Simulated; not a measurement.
# Tb2Ge4Co4, PBE: a self-consistent calculation at fixed positions

Program: an electronic-structure code (development build), plane waves with its own PAW datasets. The cell is strained, with displaced atoms. It was generated, and needn't be a real material.

## Input

Lengths are in Å, energies in eV and positions fractional. Keys for the starting density, mixing and convergence are left out.

```yaml
crystal:
  lattice:
    - [-2.013045, 1.99534, 5.153691]
    - [4.163182, 0.056705, 0.031672]
    - [0.113411, 8.199596, -0.041301]
  atoms:
    - { symbol: Tb, position: [0.021207, 0.045941, 0.996149] }
    - { symbol: Tb, position: [0.006677, 0.034674, 0.513483] }
    - { symbol: Ge, position: [0.775947, 0.403631, 0.263712] }
    - { symbol: Ge, position: [0.704504, 0.396363, 0.789617] }
    - { symbol: Ge, position: [0.262577, 0.601671, 0.192035] }
    - { symbol: Ge, position: [0.213875, 0.561984, 0.716126] }
    - { symbol: Co, position: [0.499861, 0.274629, 0.614877] }
    - { symbol: Co, position: [0.485539, 0.27016, 0.117895] }
    - { symbol: Co, position: [0.493507, 0.709729, 0.89495] }
    - { symbol: Co, position: [0.530112, 0.749154, 0.33873] }
kpoints:
  mp_grid: { grid: [4, 5, 3], shift: [0.5, 0.0, 0.0] }
magnetization:
  spin_polarized: false
scf:
  occupations: { method: fermi_dirac }
  lower_state_search: "off"
hamiltonian:
  pseudopotentials: { kind: paw }
  xc: pbe
basis:
  ecutwfc: 420
```

## Result

- Free energy: -57564.5572 eV per cell, -5756.4557 eV per atom (its zero depends on the PAW datasets)
- Energy extrapolated to zero smearing: -57563.6196 eV per cell
- Valence electrons: 162
- k-points at the start of the run: 30
- Spin: not polarised

Electrons near each atom are the smooth valence density's integral over a sphere (radii in Å: Tb 1.40, Ge 1.40, Co 1.39). The spheres may overlap, only waves up to 11 Å⁻¹ are summed, and the values aren't ionic charges.

| Atom | Electrons |
|---|---|
| Tb 1 | 16.87 |
| Tb 2 | 16.76 |
| Ge 3 | 13.19 |
| Ge 4 | 13.52 |
| Ge 5 | 13.52 |
| Ge 6 | 13.07 |
| Co 7 | 16.74 |
| Co 8 | 16.91 |
| Co 9 | 16.95 |
| Co 10 | 16.67 |

Long-wave Fourier components of the smooth valence density, as its integral over the cell times exp(-iG·r), in electrons:

| h k l | d, Å | Re | Im |
|---|---|---|---|
| 0 0 1 | 7.649 | 8.08 | -1.94 |
| 1 0 1 | 5.254 | -2.96 | -0.90 |
| 1 0 0 | 5.179 | -29.3 | -2.20 |
| 0 1 0 | 3.883 | -17.8 | -9.30 |
| 1 -1 0 | 3.841 | 14.3 | 4.61 |
| 0 0 2 | 3.825 | -11.1 | -8.09 |
| 1 0 2 | 3.797 | 4.27 | -7.17 |
| 1 0 -1 | 3.713 | -7.93 | -7.14 |
| 0 1 1 | 3.699 | 0.97 | 0.79 |
| 1 -1 1 | 3.603 | 5.41 | 6.42 |
| 1 -1 -1 | 3.285 | -4.08 | -0.13 |
| 0 1 -1 | 3.266 | -10.2 | 4.65 |
| 0 1 2 | 2.961 | 10.3 | -5.19 |
| 1 -1 2 | 2.881 | 7.67 | 1.84 |

This state isn't known to be the ground state.
